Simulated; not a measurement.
# Ta2Al6In3Bi3, PBE: a self-consistent calculation at fixed positions

Program: an electronic-structure code (development build), plane waves with its own PAW datasets. The cell is a stack of two films. It was generated, and needn't be a real material.

## Input

Lengths are in Å, energies in eV and positions fractional. Keys for the starting density, mixing and convergence are left out.

```yaml
crystal:
  lattice:
    - [4.308584, 0.004137, -0.002023]
    - [2.150042, -4.424343, 0.00291]
    - [-0.009017, -0.017011, 19.217193]
  atoms:
    - { symbol: Ta, position: [0.594579, 0.642975, 0.026197] }
    - { symbol: Ta, position: [0.754182, 0.299772, 0.210193] }
    - { symbol: Al, position: [0.196036, 0.468938, 0.118201] }
    - { symbol: Al, position: [0.332829, 0.141973, 0.302246] }
    - { symbol: Al, position: [0.887227, 0.053599, 0.066312] }
    - { symbol: Al, position: [0.034186, 0.723813, 0.258553] }
    - { symbol: Al, position: [0.449559, 0.893454, 0.163365] }
    - { symbol: Al, position: [0.616699, 0.562714, 0.350966] }
    - { symbol: In, position: [0.659724, 0.077215, 0.442389] }
    - { symbol: In, position: [0.997318, 0.392518, 0.642415] }
    - { symbol: In, position: [0.344077, 0.696319, 0.834878] }
    - { symbol: Bi, position: [0.346791, 0.720068, 0.538604] }
    - { symbol: Bi, position: [0.657864, 0.05803, 0.734997] }
    - { symbol: Bi, position: [0.015022, 0.385903, 0.932982] }
kpoints:
  mp_grid: { grid: [5, 4, 1], shift: [0.0, 0.5, 0.0] }
magnetization:
  spin_polarized: false
scf:
  occupations: { method: fermi_dirac }
  lower_state_search: "off"
hamiltonian:
  pseudopotentials: { kind: paw }
  xc: pbe
basis:
  ecutwfc: 420
```

## Result

- Free energy: -77069.5250 eV per cell, -5504.9661 eV per atom (its zero depends on the PAW datasets)
- Energy extrapolated to zero smearing: -77069.3768 eV per cell
- Valence electrons: 128
- k-points at the start of the run: 10
- Spin: not polarised

Electrons near each atom are the smooth valence density's integral over a sphere (radii in Å: Ta 1.40, Al 1.40, In 1.40, Bi 1.40). The spheres may overlap, only waves up to 11 Å⁻¹ are summed, and the values aren't ionic charges.

| Atom | Electrons |
|---|---|
| Ta 1 | 11.22 |
| Ta 2 | 11.16 |
| Al 3 | 2.15 |
| Al 4 | 2.07 |
| Al 5 | 2.13 |
| Al 6 | 2.13 |
| Al 7 | 2.22 |
| Al 8 | 1.91 |
| In 9 | 11.34 |
| In 10 | 11.30 |
| In 11 | 11.30 |
| Bi 12 | 12.74 |
| Bi 13 | 12.76 |
| Bi 14 | 12.99 |

Long-wave Fourier components of the smooth valence density, as its integral over the cell times exp(-iG·r), in electrons:

| h k l | d, Å | Re | Im |
|---|---|---|---|
| 0 0 1 | 19.217 | 3.51 | 12.7 |
| 0 0 2 | 9.609 | 4.72 | -4.04 |
| 0 0 3 | 6.406 | -5.02 | 5.31 |
| 0 0 4 | 4.804 | 13.3 | 10.8 |
| 0 1 0 | 4.426 | -10.4 | -2.49 |
| 0 1 1 | 4.315 | -23.0 | -0.99 |
| 0 1 -1 | 4.312 | -9.67 | 3.03 |
| 0 1 2 | 4.023 | -12.6 | 19.2 |
| 0 1 -2 | 4.018 | -6.55 | 8.96 |
| 1 0 0 | 3.877 | -8.93 | 11.7 |
| 1 1 0 | 3.871 | 7.84 | -9.91 |
| 0 0 5 | 3.843 | 6.68 | -7.26 |
| 1 0 -1 | 3.802 | -5.28 | -1.50 |
| 1 0 1 | 3.799 | 16.3 | 4.59 |

This state isn't known to be the ground state.
